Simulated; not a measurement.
# NiV2Se4, revPBE +U: a self-consistent calculation at fixed positions

Program: an electronic-structure code (development build), plane waves with its own PAW datasets. The cell matches entry 4344328 of the Crystallography Open Database, at 1.032 times its volume per atom.

## Input

Lengths are in Å, energies in eV and positions fractional. Keys for the starting density, mixing and convergence are left out.

```yaml
crystal:
  lattice:
    - [6.53805997, 1.73671166, 0.0]
    - [6.53805997, -1.73671166, 0.0]
    - [2.79863731, 0.0, -5.54035778]
  atoms:
    - { symbol: Ni, position: [0.0, 0.0, 0.0] }
    - { symbol: V, position: [0.7408, 0.7408, 0.3049] }
    - { symbol: V, position: [0.2592, 0.2592, 0.6951] }
    - { symbol: Se, position: [0.6375, 0.6375, 0.027] }
    - { symbol: Se, position: [0.3625, 0.3625, 0.973] }
    - { symbol: Se, position: [0.1108, 0.1108, 0.5512] }
    - { symbol: Se, position: [0.8892, 0.8892, 0.4488] }
kpoints:
  mp_grid: { grid: [5, 5, 3], shift: [0.0, 0.0, 0.5] }
magnetization:
  spin_polarized: false
scf:
  occupations: { method: fermi_dirac }
  lower_state_search: "off"
hamiltonian:
  pseudopotentials: { kind: paw }
  xc: revpbe
  hubbard:
    projectors: all-electron-ortho-atomic
    sites:
      - { species: Ni, l: d, u_eff: 6.01 }
      - { species: V, l: d, u_eff: 6.51 }
basis:
  ecutwfc: 420
```

## Result

- Free energy: -33556.5203 eV per cell, -4793.7886 eV per atom (its zero depends on the PAW datasets)
- Energy extrapolated to zero smearing: -33556.4724 eV per cell
- Valence electrons: 108
- k-points at the start of the run: 24
- Spin: not polarised

Electrons near each atom are the smooth valence density's integral over a sphere (radii in Å: Ni 1.38, V 1.40, Se 1.40). The spheres may overlap, only waves up to 11 Å⁻¹ are summed, and the values aren't ionic charges.

| Atom | Electrons |
|---|---|
| Ni 1 | 17.65 |
| V 2 | 12.24 |
| V 3 | 12.24 |
| Se 4 | 15.13 |
| Se 5 | 15.13 |
| Se 6 | 15.29 |
| Se 7 | 15.29 |

Eigenvalues of the Hubbard occupation matrices (for one spin):

- Ni 1 3d: 0.73 0.84 0.97 0.98 0.98
- V 2 3d: 0.09 0.10 0.31 0.41 0.94
- V 3 3d: 0.09 0.10 0.31 0.41 0.94

Long-wave Fourier components of the smooth valence density, as its integral over the cell times exp(-iG·r), in electrons:

| h k l | d, Å | Re | Im |
|---|---|---|---|
| 1 1 0 | 5.836 | -5.18 | 0.00 |
| 0 0 1 | 5.540 | 9.94 | 0.00 |
| 1 1 1 | 5.419 | 16.4 | 0.00 |
| 1 1 -1 | 3.337 | 11.4 | 0.00 |
| 0 1 0 | 3.329 | 16.0 | 0.00 |
| 1 0 0 | 3.329 | 16.0 | 0.00 |
| 2 2 1 | 3.257 | 14.8 | 0.00 |
| 1 1 2 | 3.102 | 7.36 | 0.00 |
| 0 1 1 | 3.031 | 7.05 | 0.00 |
| 1 0 1 | 3.031 | 7.05 | 0.00 |
| 2 2 0 | 2.918 | -11.1 | 0.00 |
| 0 0 2 | 2.770 | 37.3 | 0.00 |
| 2 2 2 | 2.710 | -36.2 | 0.00 |
| 0 1 -1 | 2.704 | -35.5 | 0.00 |

A later search on this cell and these settings reached a lower state, so the state above isn't the ground state.
